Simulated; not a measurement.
# Ta8Mg2C6, a composed functional: a self-consistent calculation at fixed positions

Program: an electronic-structure code (development build), plane waves with its own PAW datasets. The cell is a known structure type with other elements put in, then strained and with its atoms displaced. It was generated, and needn't be a real material.

## Input

Lengths are in Å, energies in eV and positions fractional. Keys for the starting density, mixing and convergence are left out.

```yaml
crystal:
  lattice:
    - [1.562493, 2.686526, 0.00012]
    - [-1.571916, 2.691966, -0.001547]
    - [0.012913, -0.006381, 24.337139]
  atoms:
    - { symbol: Ta, position: [0.328686, 0.341697, 0.055257] }
    - { symbol: Ta, position: [0.66549, 0.677385, 0.554382] }
    - { symbol: Ta, position: [0.337516, 0.326053, 0.444262] }
    - { symbol: Ta, position: [0.684205, 0.664093, 0.941759] }
    - { symbol: Ta, position: [0.995297, 0.003551, 0.158178] }
    - { symbol: Ta, position: [0.016866, 0.007823, 0.662731] }
    - { symbol: Ta, position: [0.005089, 0.007577, 0.342614] }
    - { symbol: Ta, position: [0.022615, 0.998961, 0.841755] }
    - { symbol: Mg, position: [0.343376, 0.309956, 0.252383] }
    - { symbol: Mg, position: [0.624758, 0.679585, 0.751552] }
    - { symbol: C, position: [0.651291, 0.676116, 0.105858] }
    - { symbol: C, position: [0.341852, 0.315791, 0.605571] }
    - { symbol: C, position: [0.655637, 0.685703, 0.390709] }
    - { symbol: C, position: [0.355678, 0.318274, 0.893755] }
    - { symbol: C, position: [0.996095, 0.021253, 0.998612] }
    - { symbol: C, position: [0.002576, 0.006745, 0.500013] }
kpoints:
  mp_grid: { grid: [7, 7, 1], shift: [0.0, 0.5, 0.0] }
magnetization:
  spin_polarized: false
scf:
  occupations: { method: fermi_dirac, width: 0.0784 }
  lower_state_search: "off"
hamiltonian:
  pseudopotentials: { kind: paw }
  xc: { exchange: { rpbe: 0.83, pbe: 0.17 }, correlation: pbesol }
basis:
  ecutwfc: 420
```

## Result

- Free energy: -85034.9253 eV per cell, -5314.6828 eV per atom (its zero depends on the PAW datasets)
- Energy extrapolated to zero smearing: -85034.9027 eV per cell
- Valence electrons: 148
- k-points at the start of the run: 25
- Spin: not polarised

Electrons near each atom are the smooth valence density's integral over a sphere (radii in Å: Ta 1.40, Mg 1.40, C 1.06). The spheres may overlap, only waves up to 11 Å⁻¹ are summed, and the values aren't ionic charges.

| Atom | Electrons |
|---|---|
| Ta 1 | 11.61 |
| Ta 2 | 11.61 |
| Ta 3 | 11.60 |
| Ta 4 | 11.69 |
| Ta 5 | 11.39 |
| Ta 6 | 11.30 |
| Ta 7 | 11.54 |
| Ta 8 | 11.45 |
| Mg 9 | 9.31 |
| Mg 10 | 9.39 |
| C 11 | 4.16 |
| C 12 | 4.07 |
| C 13 | 4.18 |
| C 14 | 4.21 |
| C 15 | 4.01 |
| C 16 | 4.06 |

Long-wave Fourier components of the smooth valence density, as its integral over the cell times exp(-iG·r), in electrons:

| h k l | d, Å | Re | Im |
|---|---|---|---|
| 0 0 1 | 24.337 | 0.15 | 0.33 |
| 0 0 2 | 12.169 | 8.95 | 1.46 |
| 0 0 3 | 8.112 | -0.24 | -0.83 |
| 0 0 4 | 6.084 | -8.71 | 0.01 |
| 0 0 5 | 4.867 | -2.38 | 0.89 |
| 0 0 6 | 4.056 | -2.02 | -1.37 |
| 0 0 7 | 3.477 | 0.16 | 1.00 |
| 0 0 8 | 3.042 | -3.83 | -1.96 |
| 0 1 0 | 2.712 | 7.00 | -1.08 |
| 0 0 9 | 2.704 | 0.04 | -2.38 |
| 1 0 0 | 2.704 | 2.63 | -1.98 |
| 0 1 -1 | 2.696 | 13.7 | 0.41 |
| 0 1 1 | 2.695 | -15.5 | 0.02 |
| 1 1 0 | 2.689 | 4.25 | -2.79 |

This state isn't known to be the ground state.
